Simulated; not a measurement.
# MgSnNi2, a composed functional: a self-consistent calculation at fixed positions

Program: an electronic-structure code (development build), plane waves with its own PAW datasets. The cell is a slab in vacuum. It was generated, and needn't be a real material.

## Input

Lengths are in Å, energies in eV and positions fractional. Keys for the starting density, mixing and convergence are left out.

```yaml
crystal:
  lattice:
    - [4.465302, 0.0, 0.0]
    - [-0.136645, 5.982244, 0.0]
    - [0.0, 0.0, 10.767135]
  atoms:
    - { symbol: Mg, position: [0.803054, 0.274665, 0.089256] }
    - { symbol: Sn, position: [0.756133, 0.728135, 0.091974] }
    - { symbol: Ni, position: [0.310464, 0.912864, 0.126518] }
    - { symbol: Ni, position: [0.394432, 0.467102, 0.084278] }
kpoints:
  mp_grid: { grid: [4, 3, 1], shift: [0.0, 0.0, 0.0] }
magnetization:
  spin_polarized: false
scf:
  occupations: { method: gaussian, width: 0.0133 }
  lower_state_search: "off"
hamiltonian:
  pseudopotentials: { kind: paw }
  xc: { exchange: b88, correlation: lyp }
basis:
  ecutwfc: 420
```

## Result

- Free energy: -19660.9967 eV per cell, -4915.2492 eV per atom (its zero depends on the PAW datasets)
- Energy extrapolated to zero smearing: -19660.9967 eV per cell
- Valence electrons: 60
- k-points at the start of the run: 7
- Spin: not polarised

Electrons near each atom are the smooth valence density's integral over a sphere (radii in Å: Mg 1.40, Sn 1.40, Ni 1.38). The spheres may overlap, only waves up to 11 Å⁻¹ are summed, and the values aren't ionic charges.

| Atom | Electrons |
|---|---|
| Mg 1 | 9.06 |
| Sn 2 | 12.49 |
| Ni 3 | 17.37 |
| Ni 4 | 17.63 |

Long-wave Fourier components of the smooth valence density, as its integral over the cell times exp(-iG·r), in electrons:

| h k l | d, Å | Re | Im |
|---|---|---|---|
| 0 0 1 | 10.767 | 46.7 | -33.8 |
| 0 1 0 | 5.982 | -5.11 | 8.33 |
| 0 0 2 | 5.384 | 16.1 | -49.0 |
| 0 1 1 | 5.229 | -0.46 | 5.04 |
| 0 1 -1 | 5.229 | -12.5 | 5.61 |
| 1 0 0 | 4.464 | -15.3 | -6.06 |
| 1 0 1 | 4.124 | -17.5 | 5.35 |
| 1 0 -1 | 4.124 | -6.66 | -12.0 |
| 0 1 2 | 4.002 | -1.41 | 1.32 |
| 0 1 -2 | 4.002 | -15.8 | -3.47 |
| 1 -1 0 | 3.618 | 3.22 | -2.77 |
| 0 0 3 | 3.589 | -13.3 | -41.8 |
| 1 1 0 | 3.539 | 9.45 | -7.68 |
| 1 0 2 | 3.436 | -10.7 | 15.5 |

This state isn't known to be the ground state.
